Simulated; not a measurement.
# O6Hg4, HSE06: a self-consistent calculation at fixed positions

Program: an electronic-structure code (development build), plane waves with its own PAW datasets. The cell is a known structure type with other elements put in, then strained and with its atoms displaced. It was generated, and needn't be a real material.

## Input

Lengths are in Å, energies in eV and positions fractional. Keys for the starting density, mixing and convergence are left out.

```yaml
crystal:
  lattice:
    - [-4.284047, -0.101166, 2.548321]
    - [4.246087, -0.022352, 2.483099]
    - [0.038148, 6.257741, 2.361876]
  atoms:
    - { symbol: O, position: [0.613463, 0.626179, 0.989286] }
    - { symbol: O, position: [0.381252, 0.87787, 0.493038] }
    - { symbol: Hg, position: [0.781753, 0.130256, 0.095219] }
    - { symbol: Hg, position: [0.227489, 0.872796, 0.896723] }
    - { symbol: Hg, position: [0.893169, 0.022687, 0.608889] }
    - { symbol: Hg, position: [0.617726, 0.488801, 0.388246] }
    - { symbol: O, position: [0.201346, 0.563592, 0.238479] }
    - { symbol: O, position: [0.810991, 0.447806, 0.754886] }
    - { symbol: O, position: [0.300768, 0.463083, 0.74279] }
    - { symbol: O, position: [0.193466, 0.061137, 0.245858] }
kpoints:
  mp_grid: { grid: [3, 3, 2], shift: [0, 0, 0] }
magnetization:
  spin_polarized: false
scf:
  occupations: { method: fermi_dirac, width: 0.048 }
hamiltonian:
  pseudopotentials: { kind: paw }
  xc: hse06
basis:
  ecutwfc: 420
```

## Result

The hybrid ran on the mesh above. Its free energy and density were then corrected to a 4×5×3 mesh, by adding the change that a PBE run showed between the two meshes.

- Free energy: -58643.8679 eV per cell, -5864.3868 eV per atom (its zero depends on the PAW datasets)
- Valence electrons: 116
- k-points at the start of the run: 10
- Spin: not polarised

Electrons near each atom are the smooth valence density's integral over a sphere (radii in Å: O 0.95, Hg 1.40). The spheres may overlap, only waves up to 11 Å⁻¹ are summed, and the values aren't ionic charges.

| Atom | Electrons |
|---|---|
| O 1 | 5.32 |
| O 2 | 5.30 |
| Hg 3 | 18.33 |
| Hg 4 | 18.31 |
| Hg 5 | 18.30 |
| Hg 6 | 18.29 |
| O 7 | 5.33 |
| O 8 | 5.34 |
| O 9 | 5.33 |
| O 10 | 5.33 |

Long-wave Fourier components of the smooth valence density, as its integral over the cell times exp(-iG·r), in electrons:

| h k l | d, Å | Re | Im |
|---|---|---|---|
| 0 0 1 | 6.313 | 1.96 | 0.62 |
| 1 -1 0 | 4.264 | 2.31 | 1.50 |
| 1 0 0 | 4.186 | 1.90 | 9.73 |
| 0 1 0 | 4.114 | 11.2 | 1.00 |
| 1 0 1 | 4.056 | 11.8 | 3.10 |
| 0 1 1 | 4.033 | 0.21 | 11.6 |
| 1 -1 -1 | 3.563 | -19.0 | 1.60 |
| 1 -1 1 | 3.505 | -19.2 | -0.36 |
| 0 0 2 | 3.156 | 4.00 | 0.49 |
| 1 0 -1 | 3.108 | -3.48 | -16.0 |
| 0 1 -1 | 3.059 | 15.4 | -5.85 |
| 0 1 2 | 2.961 | -4.16 | -16.3 |
| 1 0 2 | 2.953 | 13.0 | -7.63 |
| 1 -1 -2 | 2.559 | -33.2 | 1.57 |

This state isn't known to be the ground state.
